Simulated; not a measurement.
# Mg6Tl2Pb2, a composed functional: a self-consistent calculation at fixed positions

Program: an electronic-structure code (development build), plane waves with its own PAW datasets. The cell is a known structure type with other elements put in, then strained and with its atoms displaced. It was generated, and needn't be a real material.

## Input

Lengths are in Å, energies in eV and positions fractional. Keys for the starting density, mixing and convergence are left out.

```yaml
crystal:
  lattice:
    - [3.846297, 0.00455, 0.008281]
    - [1.915827, -6.170553, 0.003828]
    - [-0.02123, -0.000498, -9.86561]
  atoms:
    - { symbol: Mg, position: [0.953082, 0.124496, 0.747117] }
    - { symbol: Mg, position: [0.084199, 0.880251, 0.266662] }
    - { symbol: Tl, position: [0.278028, 0.530381, 0.741239] }
    - { symbol: Tl, position: [0.771067, 0.451696, 0.254034] }
    - { symbol: Mg, position: [0.643518, 0.693497, 0.949025] }
    - { symbol: Mg, position: [0.3537, 0.274606, 0.480694] }
    - { symbol: Mg, position: [0.342795, 0.304734, 0.047828] }
    - { symbol: Mg, position: [0.652869, 0.760783, 0.564535] }
    - { symbol: Pb, position: [0.003619, 0.04315, 0.012029] }
    - { symbol: Pb, position: [0.998219, 0.051488, 0.504468] }
kpoints:
  mp_grid: { grid: [5, 3, 2], shift: [0.5, 0.5, 0.0] }
magnetization:
  spin_polarized: false
scf:
  occupations: { method: fermi_dirac }
  lower_state_search: "off"
hamiltonian:
  pseudopotentials: { kind: paw }
  xc: { exchange: { pbe: 0.42, rpbe: 0.58 }, correlation: pbe }
basis:
  ecutwfc: 420
```

## Result

- Free energy: -58283.4853 eV per cell, -5828.3485 eV per atom (its zero depends on the PAW datasets)
- Energy extrapolated to zero smearing: -58283.4126 eV per cell
- Valence electrons: 114
- k-points at the start of the run: 16
- Spin: not polarised

Electrons near each atom are the smooth valence density's integral over a sphere (radii in Å: Mg 1.40, Tl 1.40, Pb 1.40). The spheres may overlap, only waves up to 11 Å⁻¹ are summed, and the values aren't ionic charges.

| Atom | Electrons |
|---|---|
| Mg 1 | 9.08 |
| Mg 2 | 8.94 |
| Tl 3 | 11.39 |
| Tl 4 | 11.34 |
| Mg 5 | 8.85 |
| Mg 6 | 9.38 |
| Mg 7 | 9.16 |
| Mg 8 | 8.97 |
| Pb 9 | 12.39 |
| Pb 10 | 12.67 |

Long-wave Fourier components of the smooth valence density, as its integral over the cell times exp(-iG·r), in electrons:

| h k l | d, Å | Re | Im |
|---|---|---|---|
| 0 0 1 | 9.866 | -2.27 | 2.22 |
| 0 1 0 | 6.173 | 7.34 | -8.35 |
| 0 1 1 | 5.233 | -7.35 | -0.11 |
| 0 1 -1 | 5.233 | -2.08 | 1.15 |
| 0 0 2 | 4.933 | 12.7 | -5.26 |
| 0 1 2 | 3.854 | 15.9 | -7.78 |
| 0 1 -2 | 3.853 | 21.0 | -5.42 |
| 1 0 0 | 3.675 | 13.7 | -1.98 |
| 1 1 0 | 3.670 | 15.5 | -6.53 |
| 1 0 -1 | 3.448 | -3.50 | 3.65 |
| 1 1 -1 | 3.444 | 6.17 | -0.99 |
| 1 0 1 | 3.439 | 2.12 | -3.32 |
| 1 1 1 | 3.435 | -2.11 | -3.64 |
| 0 0 3 | 3.288 | 3.59 | 3.14 |

This state isn't known to be the ground state.
